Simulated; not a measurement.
# CsCdN3O6, a composed functional: a self-consistent calculation at fixed positions

Program: an electronic-structure code (development build), plane waves with its own PAW datasets. The cell is a slab in vacuum. It was generated, and needn't be a real material.

## Input

Lengths are in Å, energies in eV and positions fractional. Keys for the starting density, mixing and convergence are left out.

```yaml
crystal:
  lattice:
    - [12.070284, 0.0, 0.0]
    - [0.1312, -5.409853, 0.0]
    - [0.0, 0.0, 11.638808]
  atoms:
    - { symbol: Cs, position: [0.857885, 0.998684, 0.072362] }
    - { symbol: Cd, position: [0.159908, 0.489822, 0.17862] }
    - { symbol: "N", position: [0.659422, 0.488662, 0.182074] }
    - { symbol: "N", position: [0.157126, 0.997842, 0.176454] }
    - { symbol: "N", position: [0.358826, 0.488526, 0.073905] }
    - { symbol: O, position: [0.658757, 0.233097, 0.180081] }
    - { symbol: O, position: [0.654512, 0.748192, 0.17049] }
    - { symbol: O, position: [0.458437, 0.001829, 0.026273] }
    - { symbol: O, position: [0.264059, 0.004127, 0.127149] }
    - { symbol: O, position: [0.901991, 0.505724, 0.177483] }
    - { symbol: O, position: [0.410107, 0.49941, 0.178866] }
kpoints:
  mp_grid: { grid: [2, 4, 1], shift: [0.5, 0.0, 0.0] }
magnetization:
  spin_polarized: false
scf:
  occupations: { method: fermi_dirac }
  lower_state_search: "off"
hamiltonian:
  pseudopotentials: { kind: paw }
  xc: { exchange: { rpw86: 0.9, rpbe: 0.1 }, correlation: pbesol }
basis:
  ecutwfc: 420
```

## Result

- Free energy: -18625.7483 eV per cell, -1693.2498 eV per atom (its zero depends on the PAW datasets)
- Energy extrapolated to zero smearing: -18625.3807 eV per cell
- Valence electrons: 80
- k-points at the start of the run: 4
- Spin: not polarised

Electrons near each atom are the smooth valence density's integral over a sphere (radii in Å: Cs 1.40, Cd 1.40, N 1.02, O 0.95). The spheres may overlap, only waves up to 11 Å⁻¹ are summed, and the values aren't ionic charges.

| Atom | Electrons |
|---|---|
| Cs 1 | 6.65 |
| Cd 2 | 18.43 |
| N 3 | 4.98 |
| N 4 | 4.63 |
| N 5 | 4.61 |
| O 6 | 5.50 |
| O 7 | 5.46 |
| O 8 | 5.14 |
| O 9 | 5.49 |
| O 10 | 5.27 |
| O 11 | 5.54 |

Long-wave Fourier components of the smooth valence density, as its integral over the cell times exp(-iG·r), in electrons:

| h k l | d, Å | Re | Im |
|---|---|---|---|
| 1 0 0 | 12.067 | -0.49 | -11.0 |
| 0 0 1 | 11.639 | 44.6 | -58.2 |
| 1 0 1 | 8.377 | -11.5 | -9.06 |
| 1 0 -1 | 8.377 | 5.77 | -3.07 |
| 2 0 0 | 6.033 | -13.7 | -9.16 |
| 0 0 2 | 5.819 | -18.1 | -54.0 |
| 0 1 0 | 5.410 | -14.7 | -1.56 |
| 2 0 1 | 5.356 | -20.6 | 15.9 |
| 2 0 -1 | 5.356 | 9.50 | -11.1 |
| 1 0 2 | 5.242 | -15.3 | 1.60 |
| 1 0 -2 | 5.242 | 2.19 | 4.57 |
| 1 1 0 | 4.982 | -5.59 | 8.14 |
| 0 1 1 | 4.906 | -2.42 | 18.4 |
| 0 1 -1 | 4.906 | 0.25 | -19.5 |

This state isn't known to be the ground state.
